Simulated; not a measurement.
# Be2Co2, PBE: a self-consistent calculation at fixed positions

Program: an electronic-structure code (development build), plane waves with its own PAW datasets. The cell is disordered. It was generated, and needn't be a real material.

## Input

Lengths are in Å, energies in eV and positions fractional. Keys for the starting density, mixing and convergence are left out.

```yaml
crystal:
  lattice:
    - [2.835173, 0.249726, -0.666339]
    - [0.348435, 3.572849, 0.510699]
    - [-0.239259, -0.121887, 3.57336]
  atoms:
    - { symbol: Be, position: [0.130006, 0.725758, 0.493099] }
    - { symbol: Be, position: [0.944705, 0.497286, 0.920623] }
    - { symbol: Co, position: [0.761177, 0.280483, 0.401852] }
    - { symbol: Co, position: [0.419784, 0.868438, 0.046613] }
kpoints:
  mp_grid: { grid: [7, 5, 5], shift: [0.0, 0.0, 0.5] }
magnetization:
  spin_polarized: false
scf:
  occupations: { method: fermi_dirac }
  lower_state_search: "off"
hamiltonian:
  pseudopotentials: { kind: paw }
  xc: pbe
basis:
  ecutwfc: 420
```

## Result

- Free energy: -10436.3899 eV per cell, -2609.0975 eV per atom (its zero depends on the PAW datasets)
- Energy extrapolated to zero smearing: -10436.3169 eV per cell
- Valence electrons: 38
- k-points at the start of the run: 88
- Spin: not polarised

Electrons near each atom are the smooth valence density's integral over a sphere (radii in Å: Be 1.31, Co 1.39). The spheres may overlap, only waves up to 11 Å⁻¹ are summed, and the values aren't ionic charges.

| Atom | Electrons |
|---|---|
| Be 1 | 3.10 |
| Be 2 | 3.03 |
| Co 3 | 17.30 |
| Co 4 | 17.37 |

Long-wave Fourier components of the smooth valence density, as its integral over the cell times exp(-iG·r), in electrons:

| h k l | d, Å | Re | Im |
|---|---|---|---|
| 0 1 0 | 3.546 | 5.54 | -2.42 |
| 0 0 1 | 3.384 | 1.79 | -11.2 |
| 1 0 0 | 2.745 | -8.79 | 5.98 |
| 0 1 1 | 2.658 | 4.99 | 16.1 |
| 1 0 -1 | 2.562 | -15.3 | -16.9 |
| 1 1 0 | 2.394 | 7.95 | -13.5 |
| 0 1 -1 | 2.281 | 12.1 | 16.8 |
| 1 1 -1 | 2.135 | -6.06 | -2.37 |
| 1 -1 -1 | 2.023 | -1.16 | -4.20 |
| 1 -1 0 | 2.000 | -18.7 | 1.77 |
| 1 0 1 | 1.864 | -4.10 | -9.52 |
| 1 1 1 | 1.813 | -12.6 | -10.5 |
| 0 2 0 | 1.773 | -8.62 | 11.7 |
| 1 0 -2 | 1.699 | 4.01 | -4.97 |

This state isn't known to be the ground state.
